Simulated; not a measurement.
# Na4Ag2As2, r2SCAN: a self-consistent calculation at fixed positions

Program: an electronic-structure code (development build), plane waves with its own PAW datasets. The cell is disordered. It was generated, and needn't be a real material.

## Input

Lengths are in Å, energies in eV and positions fractional. Keys for the starting density, mixing and convergence are left out.

```yaml
crystal:
  lattice:
    - [6.597169, -0.511526, 0.096149]
    - [-0.457289, 5.576005, -0.504299]
    - [0.657287, 1.266507, 5.304324]
  atoms:
    - { symbol: Na, position: [0.849184, 0.734226, 0.985842] }
    - { symbol: Na, position: [0.677825, 0.891527, 0.490849] }
    - { symbol: Na, position: [0.57529, 0.158635, 0.991501] }
    - { symbol: Na, position: [0.359781, 0.618961, 0.988667] }
    - { symbol: Ag, position: [0.098672, 0.128993, 0.203684] }
    - { symbol: Ag, position: [0.256081, 0.252704, 0.647103] }
    - { symbol: As, position: [0.038216, 0.555098, 0.398389] }
    - { symbol: As, position: [0.650954, 0.396476, 0.412078] }
kpoints:
  mp_grid: { grid: [3, 4, 4], shift: [0.5, 0.0, 0.5] }
magnetization:
  spin_polarized: false
scf:
  occupations: { method: gaussian, width: 0.0131 }
  lower_state_search: "off"
hamiltonian:
  pseudopotentials: { kind: paw }
  xc: r2scan
basis:
  ecutwfc: 500
```

## Result

- Free energy: -30891.6176 eV per cell, -3861.4522 eV per atom (its zero depends on the PAW datasets)
- Energy extrapolated to zero smearing: -30891.6172 eV per cell
- Valence electrons: 104
- k-points at the start of the run: 24
- Spin: not polarised

Electrons near each atom are the smooth valence density's integral over a sphere (radii in Å: Na 1.40, Ag 1.40, As 1.40). The spheres may overlap, only waves up to 11 Å⁻¹ are summed, and the values aren't ionic charges.

| Atom | Electrons |
|---|---|
| Na 1 | 8.31 |
| Na 2 | 8.32 |
| Na 3 | 8.30 |
| Na 4 | 8.28 |
| Ag 5 | 17.97 |
| Ag 6 | 17.99 |
| As 7 | 13.94 |
| As 8 | 14.03 |

Long-wave Fourier components of the smooth valence density, as the integral over the cell of the density times exp(-iG·r), in electrons:

| h k l | d, Å | Re | Im |
|---|---|---|---|
| 1 0 0 | 6.469 | 7.46 | -8.09 |
| 0 1 0 | 5.480 | -7.84 | -20.7 |
| 0 0 1 | 5.391 | -11.1 | -16.2 |
| 1 -1 0 | 4.603 | 19.0 | -5.12 |
| 1 0 1 | 4.459 | 4.25 | -18.6 |
| 0 1 1 | 4.178 | 12.4 | 11.3 |
| 1 0 -1 | 3.884 | -10.1 | 12.7 |
| 1 1 0 | 3.858 | -17.4 | 4.19 |
| 0 1 -1 | 3.578 | 11.5 | 8.74 |
| 1 -1 -1 | 3.554 | 5.10 | -1.40 |
| 1 1 1 | 3.467 | 1.36 | -10.9 |
| 1 -1 1 | 3.450 | -1.40 | 7.87 |
| 2 0 0 | 3.235 | -6.60 | -24.5 |
| 2 -1 0 | 3.031 | 21.2 | -14.5 |

This state isn't known to be the ground state.
